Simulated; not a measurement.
# SBa2H, PBE with spin-orbit coupling: a self-consistent calculation at fixed positions

Program: an electronic-structure code (development build), plane waves with its own PAW datasets. The cell is a known structure type with other elements put in, then strained and with its atoms displaced. It was generated, and needn't be a real material.

## Input

Lengths are in Å, energies in eV and positions fractional. Keys for the starting density, mixing and convergence are left out.

```yaml
crystal:
  lattice:
    - [4.137354, 0.056597, -0.009878]
    - [-2.019663, 3.504644, -0.033073]
    - [-0.049436, -2.429766, 7.200658]
  atoms:
    - { symbol: S, position: [0.442121, 0.972756, 0.510734] }
    - { symbol: Ba, position: [0.311837, 0.542866, 0.715005] }
    - { symbol: Ba, position: [0.758915, 0.486252, 0.263776] }
    - { symbol: H, position: [0.995927, 0.934444, 0.978504] }
kpoints:
  mp_grid: { grid: [5, 5, 3], shift: [0.0, 0.5, 0.5] }
magnetization:
  noncollinear: true
  spin_orbit: true
scf:
  occupations: { method: fermi_dirac, width: 0.0405 }
hamiltonian:
  pseudopotentials: { kind: paw_fr }
  xc: pbe
basis:
  ecutwfc: 420
```

## Result

- Free energy: -12829.6077 eV per cell, -3207.4019 eV per atom (its zero depends on the PAW datasets)
- Energy extrapolated to zero smearing: -12829.6016 eV per cell
- Valence electrons: 27
- k-points at the start of the run: 38
- Spin: spinor wavefunctions, with every site's spin moment under 0.01 μB

Electrons near each atom are the smooth valence density's integral over a sphere (radii in Å: S 1.32, Ba 1.40, H 0.66). The spheres may overlap, only waves up to 11 Å⁻¹ are summed, and the values aren't ionic charges.

| Atom | Electrons |
|---|---|
| S 1 | 5.62 |
| Ba 2 | 7.58 |
| Ba 3 | 7.46 |
| H 4 | 0.59 |

Long-wave Fourier components of the smooth valence density, as its integral over the cell times exp(-iG·r), in electrons:

| h k l | d, Å | Re | Im |
|---|---|---|---|
| 0 0 1 | 7.174 | -6.82 | 0.34 |
| 0 0 2 | 3.587 | -4.31 | -1.39 |
| 1 0 0 | 3.554 | -3.81 | -0.95 |
| 0 1 -1 | 3.497 | 0.38 | -0.95 |
| 1 -1 0 | 3.477 | -2.58 | -0.93 |
| 1 0 -1 | 3.440 | -3.95 | 3.65 |
| 1 -1 1 | 3.358 | -4.14 | 0.70 |
| 0 1 0 | 3.335 | -4.12 | 1.65 |
| 0 1 -2 | 2.981 | 9.23 | -0.37 |
| 1 0 1 | 2.979 | 10.1 | -0.12 |
| 1 -1 -1 | 2.941 | 9.71 | -0.98 |
| 1 0 -2 | 2.787 | 1.16 | -2.26 |
| 1 -1 2 | 2.737 | 0.20 | -0.19 |
| 0 1 1 | 2.702 | -1.78 | 0.13 |

This state isn't known to be the ground state.
